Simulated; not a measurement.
# Se8Pt5Re, r2SCAN: a self-consistent calculation at fixed positions

Program: an electronic-structure code (development build), plane waves with its own PAW datasets. The cell is a known structure type with other elements put in, at an estimated volume. It was generated, and needn't be a real material.

## Input

Lengths are in Å, energies in eV and positions fractional. Keys for the starting density, mixing and convergence are left out.

```yaml
crystal:
  lattice:
    - [0.0, 3.554354, 0.0]
    - [9.245848, -1.777177, 0.0]
    - [2.243895, 0.0, -8.553223]
  atoms:
    - { symbol: Se, position: [0.9262, 0.8524, 0.6613] }
    - { symbol: Se, position: [0.0738, 0.1476, 0.3387] }
    - { symbol: Pt, position: [0.7954, 0.5908, 0.8336] }
    - { symbol: Pt, position: [0.2046, 0.4092, 0.1664] }
    - { symbol: Se, position: [0.6681, 0.3362, 0.007] }
    - { symbol: Se, position: [0.3319, 0.6638, 0.993] }
    - { symbol: Pt, position: [0.1571, 0.3142, 0.5181] }
    - { symbol: Pt, position: [0.8429, 0.6858, 0.4819] }
    - { symbol: Se, position: [0.585, 0.17, 0.6789] }
    - { symbol: Se, position: [0.415, 0.83, 0.3211] }
    - { symbol: Se, position: [0.2604, 0.5208, 0.6575] }
    - { symbol: Se, position: [0.7396, 0.4792, 0.3425] }
    - { symbol: Pt, position: [0.5, 0.0, 0.5] }
    - { symbol: Re, position: [0.0, 0.0, 0.0] }
kpoints:
  mp_grid: { grid: [5, 2, 2], shift: [0.5, 0.5, 0.0] }
magnetization:
  spin_polarized: false
scf:
  occupations: { method: fermi_dirac, width: 0.0834 }
  lower_state_search: "off"
hamiltonian:
  pseudopotentials: { kind: paw }
  xc: r2scan
basis:
  ecutwfc: 500
```

## Result

- Free energy: -117384.7678 eV per cell, -8384.6263 eV per atom (its zero depends on the PAW datasets)
- Energy extrapolated to zero smearing: -117384.6529 eV per cell
- Valence electrons: 233
- k-points at the start of the run: 10
- Spin: not polarised

Electrons near each atom are the smooth valence density's integral over a sphere (radii in Å: Se 1.40, Pt 1.40, Re 1.40). The spheres may overlap, only waves up to 11 Å⁻¹ are summed, and the values aren't ionic charges.

| Atom | Electrons |
|---|---|
| Se 1 | 15.30 |
| Se 2 | 15.30 |
| Pt 3 | 17.28 |
| Pt 4 | 17.28 |
| Se 5 | 15.14 |
| Se 6 | 15.14 |
| Pt 7 | 17.27 |
| Pt 8 | 17.27 |
| Se 9 | 15.16 |
| Se 10 | 15.16 |
| Se 11 | 15.28 |
| Se 12 | 15.28 |
| Pt 13 | 17.32 |
| Re 14 | 12.90 |

Long-wave Fourier components of the smooth valence density, as its integral over the cell times exp(-iG·r), in electrons:

| h k l | d, Å | Re | Im |
|---|---|---|---|
| 0 1 0 | 8.943 | -23.8 | 0.00 |
| 0 0 1 | 8.553 | -34.9 | 0.00 |
| 0 1 1 | 7.154 | -31.5 | 0.00 |
| 0 1 -1 | 5.521 | -5.85 | 0.00 |
| 0 2 0 | 4.472 | 9.07 | 0.00 |
| 0 2 1 | 4.454 | 31.2 | 0.00 |
| 0 1 2 | 4.307 | -8.83 | 0.00 |
| 0 0 2 | 4.277 | 25.8 | 0.00 |
| 0 2 -1 | 3.605 | -17.7 | 0.00 |
| 0 2 2 | 3.577 | 15.4 | 0.00 |
| 0 1 -2 | 3.526 | 21.2 | 0.00 |
| 1 0 0 | 3.486 | 5.12 | 0.00 |
| 1 -1 0 | 3.486 | 5.13 | 0.00 |
| 1 0 1 | 3.286 | -18.1 | 0.00 |

This state isn't known to be the ground state.
